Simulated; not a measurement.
# Hg8La4, a composed functional: a self-consistent calculation at fixed positions

Program: an electronic-structure code (development build), plane waves with its own PAW datasets. The cell is strained, with displaced atoms. It was generated, and needn't be a real material.

## Input

Lengths are in Å, energies in eV and positions fractional. Keys for the starting density, mixing and convergence are left out.

```yaml
crystal:
  lattice:
    - [7.462132, 4.226127, 0.067047]
    - [-2.567006, 4.364047, -0.012383]
    - [5.07302, -0.056257, 7.6225]
  atoms:
    - { symbol: Hg, position: [0.052915, 0.628304, 0.219939] }
    - { symbol: Hg, position: [0.54886, 0.130259, 0.240701] }
    - { symbol: Hg, position: [0.312227, 0.309992, 0.699097] }
    - { symbol: Hg, position: [0.77975, 0.848398, 0.731995] }
    - { symbol: Hg, position: [0.185604, 0.177449, 0.281443] }
    - { symbol: Hg, position: [0.687807, 0.666266, 0.287073] }
    - { symbol: Hg, position: [0.418875, 0.880403, 0.784934] }
    - { symbol: Hg, position: [0.925891, 0.389342, 0.78023] }
    - { symbol: La, position: [0.007606, 0.040611, 0.008607] }
    - { symbol: La, position: [0.514621, 0.517386, 0.989023] }
    - { symbol: La, position: [0.277498, 0.722587, 0.48256] }
    - { symbol: La, position: [0.743468, 0.270799, 0.500991] }
kpoints:
  mp_grid: { grid: [3, 4, 3], shift: [0.5, 0.5, 0.0] }
magnetization:
  spin_polarized: false
scf:
  occupations: { method: fermi_dirac, width: 0.135 }
  lower_state_search: "off"
hamiltonian:
  pseudopotentials: { kind: paw }
  xc: { exchange: { rpw86: 0.51, pbe: 0.49 }, correlation: lyp }
basis:
  ecutwfc: 420
```

## Result

- Free energy: -135820.3433 eV per cell, -11318.3619 eV per atom (its zero depends on the PAW datasets)
- Energy extrapolated to zero smearing: -135820.0347 eV per cell
- Valence electrons: 204
- k-points at the start of the run: 18
- Spin: not polarised

Electrons near each atom are the smooth valence density's integral over a sphere (radii in Å: Hg 1.40, La 1.40). The spheres may overlap, only waves up to 11 Å⁻¹ are summed, and the values aren't ionic charges.

| Atom | Electrons |
|---|---|
| Hg 1 | 18.68 |
| Hg 2 | 18.69 |
| Hg 3 | 18.70 |
| Hg 4 | 18.68 |
| Hg 5 | 18.68 |
| Hg 6 | 18.72 |
| Hg 7 | 18.71 |
| Hg 8 | 18.67 |
| La 9 | 8.19 |
| La 10 | 8.20 |
| La 11 | 8.21 |
| La 12 | 8.21 |

Long-wave Fourier components of the smooth valence density, as its integral over the cell times exp(-iG·r), in electrons:

| h k l | d, Å | Re | Im |
|---|---|---|---|
| 0 0 1 | 7.582 | -3.71 | -1.42 |
| 1 0 1 | 7.513 | 3.17 | -1.87 |
| 1 0 0 | 7.415 | -5.03 | 0.52 |
| 0 1 -1 | 4.809 | 1.73 | 0.78 |
| 0 1 0 | 4.795 | -0.65 | -2.96 |
| 1 -1 1 | 4.391 | -28.9 | -3.23 |
| 1 0 2 | 4.384 | -4.84 | -5.72 |
| 1 1 0 | 4.328 | -41.4 | -6.93 |
| 1 0 -1 | 4.325 | 6.86 | 4.38 |
| 2 0 1 | 4.287 | -40.5 | -10.5 |
| 1 -1 2 | 3.819 | -3.94 | 0.32 |
| 0 0 2 | 3.791 | -86.3 | 6.11 |
| 1 -1 0 | 3.780 | 3.10 | -1.67 |
| 1 1 1 | 3.765 | 15.3 | -4.37 |

This state isn't known to be the ground state.
